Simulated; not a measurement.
# Tb2P2O8F6CoSn, PBE: a self-consistent calculation at fixed positions

Program: an electronic-structure code (development build), plane waves with its own PAW datasets. The cell is a stack of two films. It was generated, and needn't be a real material.

## Input

Lengths are in Å, energies in eV and positions fractional. Keys for the starting density, mixing and convergence are left out.

```yaml
crystal:
  lattice:
    - [5.607515, -0.031004, 0.009794]
    - [-0.783833, -5.624703, -0.00962]
    - [0.016107, 0.013361, 9.266778]
  atoms:
    - { symbol: Tb, position: [0.068477, 0.15248, 0.066345] }
    - { symbol: Tb, position: [0.240115, 0.978603, 0.466528] }
    - { symbol: P, position: [0.85076, 0.373139, 0.330512] }
    - { symbol: P, position: [0.466595, 0.767737, 0.202359] }
    - { symbol: O, position: [0.021187, 0.199699, 0.341167] }
    - { symbol: O, position: [0.362348, 0.522347, 0.114962] }
    - { symbol: O, position: [0.826818, 0.402372, 0.155154] }
    - { symbol: O, position: [0.700948, 0.86928, 0.117547] }
    - { symbol: O, position: [0.299097, 0.934639, 0.187691] }
    - { symbol: O, position: [0.604895, 0.264591, 0.415246] }
    - { symbol: O, position: [0.488808, 0.733629, 0.371912] }
    - { symbol: O, position: [0.959089, 0.608792, 0.416103] }
    - { symbol: F, position: [0.469373, 0.39029, 0.796541] }
    - { symbol: F, position: [0.960917, 0.299593, 0.878696] }
    - { symbol: F, position: [0.053916, 0.565821, 0.636384] }
    - { symbol: F, position: [0.851887, 0.096748, 0.609897] }
    - { symbol: F, position: [0.85904, 0.747585, 0.925387] }
    - { symbol: F, position: [0.266875, 0.921271, 0.775] }
    - { symbol: Co, position: [0.662257, 0.740345, 0.700913] }
    - { symbol: Sn, position: [0.159308, 0.247723, 0.702882] }
kpoints:
  mp_grid: { grid: [3, 3, 2], shift: [0.0, 0.5, 0.5] }
magnetization:
  spin_polarized: false
scf:
  occupations: { method: fermi_dirac }
  lower_state_search: "off"
hamiltonian:
  pseudopotentials: { kind: paw }
  xc: pbe
basis:
  ecutwfc: 420
```

## Result

- Free energy: -41929.0741 eV per cell, -2096.4537 eV per atom (its zero depends on the PAW datasets)
- Energy extrapolated to zero smearing: -41928.0186 eV per cell
- Valence electrons: 169
- k-points at the start of the run: 9
- Spin: not polarised

Electrons near each atom are the smooth valence density's integral over a sphere (radii in Å: Tb 1.40, P 1.39, O 0.95, F 0.96, Co 1.39, Sn 1.40). The spheres may overlap, only waves up to 11 Å⁻¹ are summed, and the values aren't ionic charges.

| Atom | Electrons |
|---|---|
| Tb 1 | 16.84 |
| Tb 2 | 16.83 |
| P 3 | 8.92 |
| P 4 | 9.46 |
| O 5 | 6.00 |
| O 6 | 5.66 |
| O 7 | 5.71 |
| O 8 | 5.73 |
| O 9 | 6.04 |
| O 10 | 5.70 |
| O 11 | 5.78 |
| O 12 | 5.74 |
| F 13 | 6.66 |
| F 14 | 6.77 |
| F 15 | 6.67 |
| F 16 | 6.68 |
| F 17 | 6.54 |
| F 18 | 6.63 |
| Co 19 | 15.58 |
| Sn 20 | 12.60 |

Long-wave Fourier components of the smooth valence density, as its integral over the cell times exp(-iG·r), in electrons:

| h k l | d, Å | Re | Im |
|---|---|---|---|
| 0 0 1 | 9.267 | -9.31 | 6.43 |
| 0 1 0 | 5.629 | 15.0 | -5.76 |
| 1 0 0 | 5.558 | 22.2 | -10.5 |
| 0 1 -1 | 4.817 | -2.39 | -1.35 |
| 0 1 1 | 4.805 | -9.63 | -13.2 |
| 1 0 1 | 4.773 | 3.08 | 8.16 |
| 1 0 -1 | 4.760 | 10.1 | 4.18 |
| 0 0 2 | 4.633 | -9.86 | -13.6 |
| 1 -1 0 | 4.246 | 20.0 | 9.82 |
| 1 -1 1 | 3.867 | 13.6 | 35.1 |
| 1 -1 -1 | 3.854 | 19.7 | -2.91 |
| 1 1 0 | 3.716 | -10.0 | -49.1 |
| 0 1 -2 | 3.583 | 12.1 | -1.88 |
| 0 1 2 | 3.572 | 14.8 | -10.4 |

This state isn't known to be the ground state.
